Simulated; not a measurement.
# Ni2As2Pr, r2SCAN +U: a self-consistent calculation at fixed positions

Program: an electronic-structure code (development build), plane waves with its own PAW datasets. The cell is a known structure type with other elements put in, then strained and with its atoms displaced. It was generated, and needn't be a real material.

## Input

Lengths are in Å, energies in eV and positions fractional. Keys for the starting density, mixing and convergence are left out.

```yaml
crystal:
  lattice:
    - [0.12404, 4.044971, -0.129873]
    - [4.040879, 0.12404, -0.08503]
    - [2.184583, 2.240488, -4.890939]
  atoms:
    - { symbol: Ni, position: [0.723651, 0.251939, 0.530319] }
    - { symbol: Ni, position: [0.240307, 0.742413, 0.510216] }
    - { symbol: As, position: [0.381152, 0.406655, 0.241207] }
    - { symbol: As, position: [0.65549, 0.596711, 0.757018] }
    - { symbol: Pr, position: [0.01248, 0.018172, 0.002656] }
kpoints:
  mp_grid: { grid: [5, 5, 4], shift: [0.5, 0.0, 0.5] }
magnetization:
  spin_polarized: false
scf:
  occupations: { method: fermi_dirac }
hamiltonian:
  pseudopotentials: { kind: paw }
  xc: r2scan
  hubbard:
    projectors: all-electron-ortho-atomic
    sites: [{ species: As, l: p, u_eff: 6.32 }]
basis:
  ecutwfc: 500
```

## Result

- Free energy: -28362.1874 eV per cell, -5672.4375 eV per atom (its zero depends on the PAW datasets)
- Energy extrapolated to zero smearing: -28362.0360 eV per cell
- Valence electrons: 79
- k-points at the start of the run: 50
- Spin: not polarised

Electrons near each atom are the smooth valence density's integral over a sphere (radii in Å: Ni 1.38, As 1.40, Pr 1.40). The spheres may overlap, only waves up to 11 Å⁻¹ are summed, and the values aren't ionic charges.

| Atom | Electrons |
|---|---|
| Ni 1 | 18.01 |
| Ni 2 | 18.06 |
| As 3 | 14.64 |
| As 4 | 14.89 |
| Pr 5 | 10.48 |

Eigenvalues of the Hubbard occupation matrices (for one spin):

- As 3 4p: 0.53 0.71 0.72
- As 4 4p: 0.53 0.70 0.71

Long-wave Fourier components of the smooth valence density, as its integral over the cell times exp(-iG·r), in electrons:

| h k l | d, Å | Re | Im |
|---|---|---|---|
| 0 0 1 | 4.773 | -21.5 | 3.93 |
| 1 0 1 | 3.802 | -11.1 | 1.31 |
| 0 1 1 | 3.769 | -3.76 | -1.20 |
| 0 1 0 | 3.663 | -12.6 | -0.65 |
| 1 0 0 | 3.634 | -9.10 | 0.94 |
| 1 1 1 | 2.940 | -2.05 | -3.64 |
| 1 -1 0 | 2.771 | -2.90 | -4.27 |
| 1 1 2 | 2.591 | 29.1 | -4.07 |
| 1 0 2 | 2.578 | 16.5 | -1.81 |
| 0 1 2 | 2.547 | 14.2 | 0.32 |
| 0 1 -1 | 2.451 | 12.1 | -0.66 |
| 1 0 -1 | 2.425 | 19.0 | -1.08 |
| 1 1 0 | 2.424 | 29.7 | 2.23 |
| 1 -1 1 | 2.413 | 33.2 | -1.21 |

This state isn't known to be the ground state.
